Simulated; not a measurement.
# B8W4, LDA: a self-consistent calculation at fixed positions

Program: an electronic-structure code (development build), plane waves with its own PAW datasets. The cell is a slab in vacuum. It was generated, and needn't be a real material.

## Input

Lengths are in Å, energies in eV and positions fractional. Keys for the starting density, mixing and convergence are left out.

```yaml
crystal:
  lattice:
    - [14.108729, 0.0, 0.0]
    - [-0.050123, 3.008615, 0.0]
    - [0.0, 0.0, 18.8377572]
  atoms:
    - { symbol: B, position: [0.973526, 0.577323, 0.49863022] }
    - { symbol: B, position: [0.471764, 0.079167, 0.54692296] }
    - { symbol: B, position: [0.523123, 0.573319, 0.49972879] }
    - { symbol: B, position: [0.021299, 0.088702, 0.54877856] }
    - { symbol: B, position: [0.749503, 0.586197, 0.50218635] }
    - { symbol: B, position: [0.243083, 0.085929, 0.54724029] }
    - { symbol: B, position: [0.2501, 0.084224, 0.45122144] }
    - { symbol: B, position: [0.749427, 0.088439, 0.45417038] }
    - { symbol: W, position: [0.134302, 0.578273, 0.50103085] }
    - { symbol: W, position: [0.632051, 0.097276, 0.54849982] }
    - { symbol: W, position: [0.36337, 0.57718, 0.49949128] }
    - { symbol: W, position: [0.856929, 0.085629, 0.54829634] }
kpoints:
  mp_grid: { grid: [2, 6, 1], shift: [0.5, 0.5, 0.0] }
magnetization:
  spin_polarized: false
scf:
  occupations: { method: gaussian, width: 0.1371 }
  lower_state_search: "off"
hamiltonian:
  pseudopotentials: { kind: paw }
  xc: lda
efield:
  axis: 3
  dipole_correction: true
  amplitude: -0.131
basis:
  ecutwfc: 420
```

## Result

- Free energy: -41699.6596 eV per cell, -3474.9716 eV per atom (its zero depends on the PAW datasets)
- Energy extrapolated to zero smearing: -41699.6005 eV per cell
- Valence electrons: 80
- k-points at the start of the run: 6
- Spin: not polarised

Electrons near each atom are the smooth valence density's integral over a sphere (radii in Å: B 1.15, W 1.40). The spheres may overlap, only waves up to 11 Å⁻¹ are summed, and the values aren't ionic charges.

| Atom | Electrons |
|---|---|
| B 1 | 2.76 |
| B 2 | 2.87 |
| B 3 | 2.85 |
| B 4 | 2.78 |
| B 5 | 3.17 |
| B 6 | 2.73 |
| B 7 | 2.72 |
| B 8 | 2.74 |
| W 9 | 12.45 |
| W 10 | 12.38 |
| W 11 | 12.42 |
| W 12 | 12.40 |

Long-wave Fourier components of the smooth valence density, as its integral over the cell times exp(-iG·r), in electrons:

| h k l | d, Å | Re | Im |
|---|---|---|---|
| 0 0 1 | 18.838 | -76.5 | 9.17 |
| 1 0 0 | 14.107 | -0.46 | 0.19 |
| 1 0 1 | 11.292 | -4.56 | 0.46 |
| 1 0 -1 | 11.292 | 5.42 | 0.61 |
| 0 0 2 | 9.419 | 66.9 | -16.5 |
| 1 0 2 | 7.833 | 8.64 | -2.36 |
| 1 0 -2 | 7.833 | -9.33 | -2.64 |
| 2 0 0 | 7.053 | -7.52 | -0.26 |
| 2 0 1 | 6.606 | 7.32 | 1.19 |
| 2 0 -1 | 6.606 | 6.88 | -0.73 |
| 0 0 3 | 6.279 | -53.6 | 20.8 |
| 1 0 3 | 5.737 | -11.2 | 4.99 |
| 1 0 -3 | 5.737 | 11.6 | 5.33 |
| 2 0 2 | 5.646 | -6.36 | -1.89 |

This state isn't known to be the ground state.
